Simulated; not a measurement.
# CdC2, a composed functional: a self-consistent calculation at fixed positions

Program: an electronic-structure code (development build), plane waves with its own PAW datasets. The cell is a known structure type with other elements put in, at an estimated volume. It was generated, and needn't be a real material.

## Input

Lengths are in Å, energies in eV and positions fractional. Keys for the starting density, mixing and convergence are left out.

```yaml
crystal:
  lattice:
    - [0.0, 3.093744, 0.0]
    - [3.093744, 0.0, 0.0]
    - [1.546872, 1.546872, -5.503851]
  atoms:
    - { symbol: Cd, position: [0.0, 0.0, 0.0] }
    - { symbol: C, position: [0.37, 0.37, 0.26] }
    - { symbol: C, position: [0.63, 0.63, 0.74] }
kpoints:
  mp_grid: { grid: [6, 6, 3], shift: [0.0, 0.0, 0.5] }
magnetization:
  spin_polarized: false
scf:
  occupations: { method: fermi_dirac }
  lower_state_search: "off"
hamiltonian:
  pseudopotentials: { kind: paw }
  xc: { exchange: slater, correlation: lyp }
basis:
  ecutwfc: 420
```

## Result

- Free energy: -8524.5488 eV per cell, -2841.5163 eV per atom (its zero depends on the PAW datasets)
- Energy extrapolated to zero smearing: -8524.5132 eV per cell
- Valence electrons: 28
- k-points at the start of the run: 34
- Spin: not polarised

Electrons near each atom are the smooth valence density's integral over a sphere (radii in Å: Cd 1.40, C 1.06). The spheres may overlap, only waves up to 11 Å⁻¹ are summed, and the values aren't ionic charges.

| Atom | Electrons |
|---|---|
| Cd 1 | 18.72 |
| C 2 | 2.98 |
| C 3 | 2.98 |

Long-wave Fourier components of the smooth valence density, as its integral over the cell times exp(-iG·r), in electrons:

| h k l | d, Å | Re | Im |
|---|---|---|---|
| 0 0 1 | 5.504 | 16.9 | 0.00 |
| 0 1 0 | 2.978 | 10.4 | 0.00 |
| 0 1 1 | 2.978 | 10.4 | 0.00 |
| 1 0 0 | 2.978 | 10.4 | 0.00 |
| 1 0 1 | 2.978 | 10.4 | 0.00 |
| 0 0 2 | 2.752 | 8.89 | 0.00 |
| 0 1 2 | 2.365 | 13.3 | 0.00 |
| 0 1 -1 | 2.365 | 13.3 | 0.00 |
| 1 0 2 | 2.365 | 13.3 | 0.00 |
| 1 0 -1 | 2.365 | 13.3 | 0.00 |
| 1 1 1 | 2.188 | 12.7 | 0.00 |
| 1 -1 0 | 2.188 | 12.7 | 0.00 |
| 1 1 0 | 2.033 | 9.28 | 0.00 |
| 1 1 2 | 2.033 | 9.28 | 0.00 |

This state isn't known to be the ground state.
